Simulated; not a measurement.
# Sn2Fe2Dy, r2SCAN: a self-consistent calculation at fixed positions

Program: an electronic-structure code (development build), plane waves with its own PAW datasets. The cell is a known structure type with other elements put in, then strained and with its atoms displaced. It was generated, and needn't be a real material.

## Input

Lengths are in Å, energies in eV and positions fractional. Keys for the starting density, mixing and convergence are left out.

```yaml
crystal:
  lattice:
    - [0.014728, 4.346895, 0.006351]
    - [4.334665, 0.014728, 0.07773]
    - [2.072069, 2.172427, -5.590309]
  atoms:
    - { symbol: Sn, position: [0.408087, 0.420366, 0.19801] }
    - { symbol: Sn, position: [0.645969, 0.58567, 0.749961] }
    - { symbol: Fe, position: [0.719445, 0.219308, 0.481737] }
    - { symbol: Fe, position: [0.184535, 0.751024, 0.513325] }
    - { symbol: Dy, position: [0.992009, 0.019096, 0.98104] }
kpoints:
  mp_grid: { grid: [5, 5, 3], shift: [0.0, 0.0, 0.0] }
magnetization:
  spin_polarized: false
scf:
  occupations: { method: fermi_dirac }
  lower_state_search: standard
hamiltonian:
  pseudopotentials: { kind: paw }
  xc: r2scan
basis:
  ecutwfc: 500
```

## Result

- Free energy: -31659.6685 eV per cell, -6331.9337 eV per atom (its zero depends on the PAW datasets)
- Energy extrapolated to zero smearing: -31659.3908 eV per cell
- Valence electrons: 80
- k-points at the start of the run: 38
- Spin: not polarised

Electrons near each atom are the smooth valence density's integral over a sphere (radii in Å: Sn 1.40, Fe 1.40, Dy 1.40). The spheres may overlap, only waves up to 11 Å⁻¹ are summed, and the values aren't ionic charges.

| Atom | Electrons |
|---|---|
| Sn 1 | 12.52 |
| Sn 2 | 12.69 |
| Fe 3 | 15.45 |
| Fe 4 | 15.56 |
| Dy 5 | 17.76 |

Long-wave Fourier components of the smooth valence density, as its integral over the cell times exp(-iG·r), in electrons:

| h k l | d, Å | Re | Im |
|---|---|---|---|
| 0 0 1 | 5.630 | -8.14 | 2.20 |
| 0 1 0 | 4.093 | -0.10 | -1.24 |
| 1 0 0 | 4.059 | 3.16 | 4.13 |
| 1 0 1 | 4.051 | -1.44 | 2.57 |
| 0 1 1 | 3.995 | -2.80 | -2.42 |
| 1 1 1 | 3.079 | 8.13 | -9.08 |
| 1 -1 0 | 3.058 | 6.42 | -5.00 |
| 0 1 -1 | 2.889 | 17.3 | -3.92 |
| 1 0 -1 | 2.845 | 15.7 | -4.99 |
| 1 0 2 | 2.837 | 17.0 | 3.93 |
| 0 0 2 | 2.815 | 19.3 | -1.25 |
| 0 1 2 | 2.787 | 27.9 | 5.27 |
| 1 1 0 | 2.733 | 36.1 | 6.70 |
| 1 -1 1 | 2.714 | 37.7 | 8.18 |

This state isn't known to be the ground state.
